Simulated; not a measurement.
# Na8C2O6, r2SCAN: a self-consistent calculation at fixed positions

Program: an electronic-structure code (development build), plane waves with its own PAW datasets. The cell is a known structure type with other elements put in, at an estimated volume, with no exact symmetry. It was generated, and needn't be a real material.

## Input

Lengths are in Å, energies in eV and positions fractional. Keys for the starting density, mixing and convergence are left out.

```yaml
crystal:
  lattice:
    - [8.071908, 0.0, 0.0]
    - [-2.233403, 5.74616, 0.0]
    - [0.000991, -2.830669, 4.955551]
  atoms:
    - { symbol: Na, position: [0.2906, 0.8254, 0.7351] }
    - { symbol: Na, position: [0.1015, 0.6579, 0.193] }
    - { symbol: Na, position: [0.1977, 0.2681, 0.6278] }
    - { symbol: C, position: [0.0, 0.0, 0.0] }
    - { symbol: O, position: [0.8589, 0.6693, 0.9859] }
    - { symbol: O, position: [0.5462, 0.9114, 0.5592] }
    - { symbol: O, position: [0.0815, 0.32, 0.3039] }
    - { symbol: Na, position: [0.7904, 0.8233, 0.3956] }
    - { symbol: Na, position: [0.5999, 0.6585, 0.7692] }
    - { symbol: Na, position: [0.3782, 0.4597, 0.225] }
    - { symbol: Na, position: [0.6982, 0.2677, 0.948] }
    - { symbol: O, position: [0.3614, 0.6688, 0.9918] }
    - { symbol: O, position: [0.0474, 0.9088, 0.6593] }
    - { symbol: O, position: [0.5827, 0.3219, 0.3261] }
    - { symbol: Na, position: [0.8808, 0.4569, 0.5403] }
    - { symbol: C, position: [0.4998, 0.0001, 0.3017] }
kpoints:
  mp_grid: { grid: [3, 4, 4], shift: [0.0, 0.0, 0.0] }
magnetization:
  spin_polarized: false
scf:
  occupations: { method: tetrahedron }
  lower_state_search: "off"
hamiltonian:
  pseudopotentials: { kind: paw }
  xc: r2scan
basis:
  ecutwfc: 500
```

## Result

- Free energy: -15816.5555 eV per cell, -988.5347 eV per atom (its zero depends on the PAW datasets)
- Valence electrons: 116
- k-points at the start of the run: 26
- Spin: not polarised

Electrons near each atom are the smooth valence density's integral over a sphere (radii in Å: Na 1.40, C 1.06, O 0.95). The spheres may overlap, only waves up to 11 Å⁻¹ are summed, and the values aren't ionic charges.

| Atom | Electrons |
|---|---|
| Na 1 | 8.45 |
| Na 2 | 8.38 |
| Na 3 | 8.49 |
| C 4 | 3.12 |
| O 5 | 5.58 |
| O 6 | 5.57 |
| O 7 | 5.57 |
| Na 8 | 8.45 |
| Na 9 | 8.39 |
| Na 10 | 8.48 |
| Na 11 | 8.50 |
| O 12 | 5.59 |
| O 13 | 5.58 |
| O 14 | 5.57 |
| Na 15 | 8.48 |
| C 16 | 3.12 |

Long-wave Fourier components of the smooth valence density, as its integral over the cell times exp(-iG·r), in electrons:

| h k l | d, Å | Re | Im |
|---|---|---|---|
| 1 0 0 | 7.368 | -0.01 | -0.10 |
| 1 -1 0 | 5.244 | -0.14 | 0.24 |
| 0 1 0 | 4.989 | -13.0 | 13.3 |
| 0 0 1 | 4.956 | -7.01 | 0.15 |
| 0 1 -1 | 4.953 | 2.38 | -6.67 |
| 1 0 -1 | 4.562 | -3.66 | 0.92 |
| 1 -1 1 | 4.562 | -1.91 | -3.01 |
| 2 -1 0 | 3.796 | 17.3 | -9.91 |
| 1 0 1 | 3.773 | -3.86 | -3.11 |
| 1 1 -1 | 3.771 | -4.25 | 2.73 |
| 2 0 0 | 3.684 | -1.94 | -5.40 |
| 1 1 0 | 3.518 | 0.01 | -0.19 |
| 2 -1 1 | 3.293 | 16.1 | 1.06 |
| 2 0 -1 | 3.293 | -7.33 | 14.1 |

This state isn't known to be the ground state.
